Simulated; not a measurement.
# SrAs4Rh6, r2SCAN +U: a self-consistent calculation at fixed positions

Program: an electronic-structure code (development build), plane waves with its own PAW datasets. The cell is a slab in vacuum. It was generated, and needn't be a real material.

## Input

Lengths are in Å, energies in eV and positions fractional. Keys for the starting density, mixing and convergence are left out.

```yaml
crystal:
  lattice:
    - [7.37642, 0.0, 0.0]
    - [-0.237644, 3.80743, 0.0]
    - [0.0, 0.0, 22.14891829]
  atoms:
    - { symbol: Sr, position: [0.472192, 0.980312, 0.61623408] }
    - { symbol: As, position: [0.777353, 0.462032, 0.5691698] }
    - { symbol: As, position: [0.014567, 0.516666, 0.45283182] }
    - { symbol: As, position: [0.179547, 0.487955, 0.56000384] }
    - { symbol: Rh, position: [0.228429, 0.947706, 0.48568208] }
    - { symbol: Rh, position: [0.972259, 0.966224, 0.5890098] }
    - { symbol: Rh, position: [0.824153, 0.93316, 0.48547059] }
    - { symbol: As, position: [0.547839, 0.983726, 0.44214548] }
    - { symbol: Rh, position: [0.747666, 0.47849, 0.38376592] }
    - { symbol: Rh, position: [0.545201, 0.522431, 0.48893003] }
    - { symbol: Rh, position: [0.333331, 0.543004, 0.39546237] }
kpoints:
  mp_grid: { grid: [3, 5, 1], shift: [0.5, 0.5, 0.0] }
magnetization:
  spin_polarized: false
scf:
  occupations: { method: fermi_dirac }
  lower_state_search: "off"
hamiltonian:
  pseudopotentials: { kind: paw }
  xc: r2scan
  hubbard:
    projectors: all-electron-ortho-atomic
    sites: [{ species: Rh, l: d, u_eff: 3.77 }]
efield:
  axis: 3
  dipole_correction: true
basis:
  ecutwfc: 500
```

## Result

- Free energy: -61489.0600 eV per cell, -5589.9145 eV per atom (its zero depends on the PAW datasets)
- Energy extrapolated to zero smearing: -61488.9516 eV per cell
- Valence electrons: 172
- k-points at the start of the run: 8
- Spin: not polarised

Electrons near each atom are the smooth valence density's integral over a sphere (radii in Å: Sr 1.40, As 1.40, Rh 1.40). The spheres may overlap, only waves up to 11 Å⁻¹ are summed, and the values aren't ionic charges.

| Atom | Electrons |
|---|---|
| Sr 1 | 8.04 |
| As 2 | 14.35 |
| As 3 | 14.40 |
| As 4 | 14.27 |
| Rh 5 | 16.55 |
| Rh 6 | 16.55 |
| Rh 7 | 16.81 |
| As 8 | 15.17 |
| Rh 9 | 16.14 |
| Rh 10 | 17.07 |
| Rh 11 | 16.23 |

Eigenvalues of the Hubbard occupation matrices (for one spin):

- Rh 5 4d: 0.72 0.81 0.86 0.92 0.95
- Rh 6 4d: 0.67 0.86 0.91 0.95 0.95
- Rh 7 4d: 0.76 0.81 0.85 0.89 0.95
- Rh 9 4d: 0.77 0.85 0.89 0.90 0.95
- Rh 10 4d: 0.79 0.84 0.87 0.88 0.92
- Rh 11 4d: 0.79 0.83 0.86 0.90 0.96

Long-wave Fourier components of the smooth valence density, as its integral over the cell times exp(-iG·r), in electrons:

| h k l | d, Å | Re | Im |
|---|---|---|---|
| 0 0 1 | 22.149 | -153 | -8.22 |
| 0 0 2 | 11.075 | 105 | 13.1 |
| 0 0 3 | 7.383 | -48.5 | -13.4 |
| 1 0 0 | 7.362 | 2.26 | 10.2 |
| 1 0 1 | 6.986 | -1.47 | 3.50 |
| 1 0 -1 | 6.986 | -4.95 | -20.1 |
| 1 0 2 | 6.131 | 3.15 | -16.8 |
| 1 0 -2 | 6.131 | 6.80 | 24.2 |
| 0 0 4 | 5.537 | 2.88 | 10.7 |
| 1 0 3 | 5.213 | -5.13 | 24.9 |
| 1 0 -3 | 5.213 | -5.26 | -22.6 |
| 0 0 5 | 4.430 | 19.7 | -8.94 |
| 1 0 4 | 4.425 | 4.13 | -24.4 |
| 1 0 -4 | 4.425 | 0.12 | 16.9 |

This state isn't known to be the ground state.
